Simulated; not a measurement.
# LiCoO2HP, r2SCAN: a self-consistent calculation at fixed positions

Program: an electronic-structure code (development build), plane waves with its own PAW datasets. The cell is a stack of two films. It was generated, and needn't be a real material.

## Input

Lengths are in Å, energies in eV and positions fractional. Keys for the starting density, mixing and convergence are left out.

```yaml
crystal:
  lattice:
    - [4.77512, -0.020368, 0.000351]
    - [-0.012932, 3.037049, -0.005554]
    - [0.00032, -0.007983, 4.354797]
  atoms:
    - { symbol: Li, position: [0.128054, 0.805249, 0.121078] }
    - { symbol: Co, position: [0.576894, 0.285431, 0.142822] }
    - { symbol: O, position: [0.687882, 0.848835, 0.38434] }
    - { symbol: O, position: [0.288308, 0.244653, 0.360187] }
    - { symbol: H, position: [0.965618, 0.624083, 0.761597] }
    - { symbol: P, position: [0.46166, 0.603211, 0.791678] }
kpoints:
  mp_grid: { grid: [4, 6, 4], shift: [0.0, 0.0, 0.5] }
magnetization:
  spin_polarized: false
scf:
  occupations: { method: fermi_dirac }
  lower_state_search: "off"
hamiltonian:
  pseudopotentials: { kind: paw }
  xc: r2scan
basis:
  ecutwfc: 500
```

## Result

- Free energy: -7243.6646 eV per cell, -1207.2774 eV per atom (its zero depends on the PAW datasets)
- Energy extrapolated to zero smearing: -7243.6142 eV per cell
- Valence electrons: 38
- k-points at the start of the run: 48
- Spin: not polarised

Electrons near each atom are the smooth valence density's integral over a sphere (radii in Å: Li 1.40, Co 1.39, O 0.95, H 0.66, P 1.39). The spheres may overlap, only waves up to 11 Å⁻¹ are summed, and the values aren't ionic charges.

| Atom | Electrons |
|---|---|
| Li 1 | 3.54 |
| Co 2 | 18.35 |
| O 3 | 5.60 |
| O 4 | 5.69 |
| H 5 | 0.51 |
| P 6 | 4.83 |

Long-wave Fourier components of the smooth valence density, as its integral over the cell times exp(-iG·r), in electrons:

| h k l | d, Å | Re | Im |
|---|---|---|---|
| 1 0 0 | 4.775 | -17.1 | 4.26 |
| 0 0 1 | 4.355 | 4.27 | -16.6 |
| 1 0 1 | 3.218 | -1.49 | 11.2 |
| 1 0 -1 | 3.217 | -8.15 | -6.63 |
| 0 1 0 | 3.037 | -1.26 | -9.83 |
| 1 -1 0 | 2.572 | 2.59 | -10.1 |
| 1 1 0 | 2.553 | 1.87 | 11.0 |
| 0 1 -1 | 2.495 | 5.93 | -4.22 |
| 0 1 1 | 2.487 | -12.5 | -6.49 |
| 2 0 0 | 2.388 | 1.53 | -10.9 |
| 1 -1 1 | 2.218 | -13.0 | -9.98 |
| 1 -1 -1 | 2.212 | 2.20 | -7.67 |
| 1 1 -1 | 2.205 | 2.36 | 5.69 |
| 1 1 1 | 2.199 | 17.5 | 3.05 |

This state isn't known to be the ground state.
